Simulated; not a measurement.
# F6TiAg, RPBE: a self-consistent calculation at fixed positions

Program: an electronic-structure code (development build), plane waves with its own PAW datasets. The cell is strained, with displaced atoms. It was generated, and needn't be a real material.

## Input

Lengths are in Å, energies in eV and positions fractional. Keys for the starting density, mixing and convergence are left out.

```yaml
crystal:
  lattice:
    - [5.139108, 0.02965, -0.013757]
    - [-2.424209, 4.542121, -0.023166]
    - [-0.155336, -3.042131, 4.890096]
  atoms:
    - { symbol: F, position: [0.613775, 0.456578, 0.741715] }
    - { symbol: F, position: [0.434691, 0.581988, 0.277231] }
    - { symbol: Ti, position: [0.49192, 0.022442, 0.512273] }
    - { symbol: F, position: [0.277109, 0.875884, 0.737889] }
    - { symbol: F, position: [0.73855, 0.100759, 0.254704] }
    - { symbol: F, position: [0.900526, 0.147496, 0.752321] }
    - { symbol: F, position: [0.086323, 0.814582, 0.231808] }
    - { symbol: Ag, position: [0.001978, 0.982723, 0.005175] }
kpoints:
  mp_grid: { grid: [4, 5, 4], shift: [0.5, 0.5, 0.0] }
magnetization:
  spin_polarized: false
scf:
  occupations: { method: fermi_dirac }
  lower_state_search: "off"
hamiltonian:
  pseudopotentials: { kind: paw }
  xc: rpbe
basis:
  ecutwfc: 420
```

## Result

- Free energy: -14967.6885 eV per cell, -1870.9611 eV per atom (its zero depends on the PAW datasets)
- Energy extrapolated to zero smearing: -14967.6200 eV per cell
- Valence electrons: 73
- k-points at the start of the run: 40
- Spin: not polarised

Electrons near each atom are the smooth valence density's integral over a sphere (radii in Å: F 0.96, Ti 1.40, Ag 1.40). The spheres may overlap, only waves up to 11 Å⁻¹ are summed, and the values aren't ionic charges.

| Atom | Electrons |
|---|---|
| F 1 | 6.77 |
| F 2 | 6.69 |
| Ti 3 | 11.76 |
| F 4 | 6.70 |
| F 5 | 6.69 |
| F 6 | 6.66 |
| F 7 | 6.69 |
| Ag 8 | 18.03 |

Long-wave Fourier components of the smooth valence density, as the integral over the cell of the density times exp(-iG·r), in electrons:

| h k l | d, Å | Re | Im |
|---|---|---|---|
| 0 0 1 | 4.870 | 5.30 | 0.24 |
| 0 1 -1 | 4.358 | -0.05 | 2.47 |
| 1 0 0 | 4.322 | 4.84 | 1.50 |
| 1 -1 0 | 4.226 | 3.71 | -2.38 |
| 1 0 -1 | 3.889 | 25.6 | 1.38 |
| 0 1 0 | 3.853 | 26.6 | 3.16 |
| 1 -1 1 | 3.757 | 27.7 | -2.62 |
| 0 1 -2 | 2.860 | 14.0 | 1.85 |
| 1 0 1 | 2.825 | 19.5 | -0.51 |
| 1 -1 -1 | 2.824 | 12.8 | 0.10 |
| 1 1 -1 | 2.658 | 2.39 | 1.56 |
| 1 -2 1 | 2.572 | 3.33 | -1.01 |
| 2 -1 0 | 2.567 | 5.01 | 1.30 |
| 1 0 -2 | 2.477 | 6.61 | -0.71 |

This state isn't known to be the ground state.
